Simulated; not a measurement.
# Te5Sr, HSE06: a self-consistent calculation at fixed positions

Program: an electronic-structure code (development build), plane waves with its own PAW datasets. The cell is a known structure type with other elements put in, at an estimated volume. It was generated, and needn't be a real material.

## Input

Lengths are in Å, energies in eV and positions fractional. Keys for the starting density, mixing and convergence are left out.

```yaml
crystal:
  lattice:
    - [6.63811, 0.0, 0.0]
    - [-3.319055, 5.748772, 0.0]
    - [0.0, 0.0, 5.120215]
  atoms:
    - { symbol: Te, position: [0.3333, 0.6667, 0.0] }
    - { symbol: Te, position: [0.6666, 0.3333, 0.0] }
    - { symbol: Sr, position: [0.0, 0.0, 0.0] }
    - { symbol: Te, position: [0.5, 0.0, 0.5] }
    - { symbol: Te, position: [0.5, 0.5, 0.5] }
    - { symbol: Te, position: [0.0, 0.5, 0.5] }
kpoints:
  mp_grid: { grid: [2, 2, 2], shift: [0, 0, 0] }
magnetization:
  spin_polarized: false
scf:
  occupations: { method: cold, width: 0.012 }
hamiltonian:
  pseudopotentials: { kind: paw }
  xc: hse06
basis:
  ecutwfc: 420
```

## Result

The hybrid ran on the mesh above. Its free energy and density were then corrected to a 3×3×4 mesh, by adding the change that a PBE run showed between the two meshes.

- Free energy: -38469.0318 eV per cell, -6411.5053 eV per atom (its zero depends on the PAW datasets)
- Valence electrons: 90
- k-points at the start of the run: 6
- Spin: not polarised

Electrons near each atom are the smooth valence density's integral over a sphere (radii in Å: Te 1.40, Sr 1.40). The spheres may overlap, only waves up to 11 Å⁻¹ are summed, and the values aren't ionic charges.

| Atom | Electrons |
|---|---|
| Te 1 | 14.02 |
| Te 2 | 14.02 |
| Sr 3 | 7.86 |
| Te 4 | 13.96 |
| Te 5 | 13.97 |
| Te 6 | 13.97 |

Long-wave Fourier components of the smooth valence density, as its integral over the cell times exp(-iG·r), in electrons:

| h k l | d, Å | Re | Im |
|---|---|---|---|
| 0 1 0 | 5.749 | -19.6 | 0.00 |
| 1 0 0 | 5.749 | -19.6 | 0.00 |
| 1 -1 0 | 5.749 | -19.6 | 0.00 |
| 0 0 1 | 5.120 | -5.80 | 0.00 |
| 0 1 1 | 3.824 | 5.72 | 0.00 |
| 0 1 -1 | 3.824 | 5.72 | 0.00 |
| 1 0 1 | 3.824 | 5.70 | 0.00 |
| 1 0 -1 | 3.824 | 5.70 | 0.00 |
| 1 -1 1 | 3.824 | 5.70 | 0.00 |
| 1 -1 -1 | 3.824 | 5.70 | 0.00 |
| 1 1 0 | 3.319 | 15.0 | 0.01 |
| 1 -2 0 | 3.319 | 15.0 | 0.01 |
| 2 -1 0 | 3.319 | 15.0 | 0.01 |
| 0 2 0 | 2.874 | 22.2 | 0.00 |

This state isn't known to be the ground state.
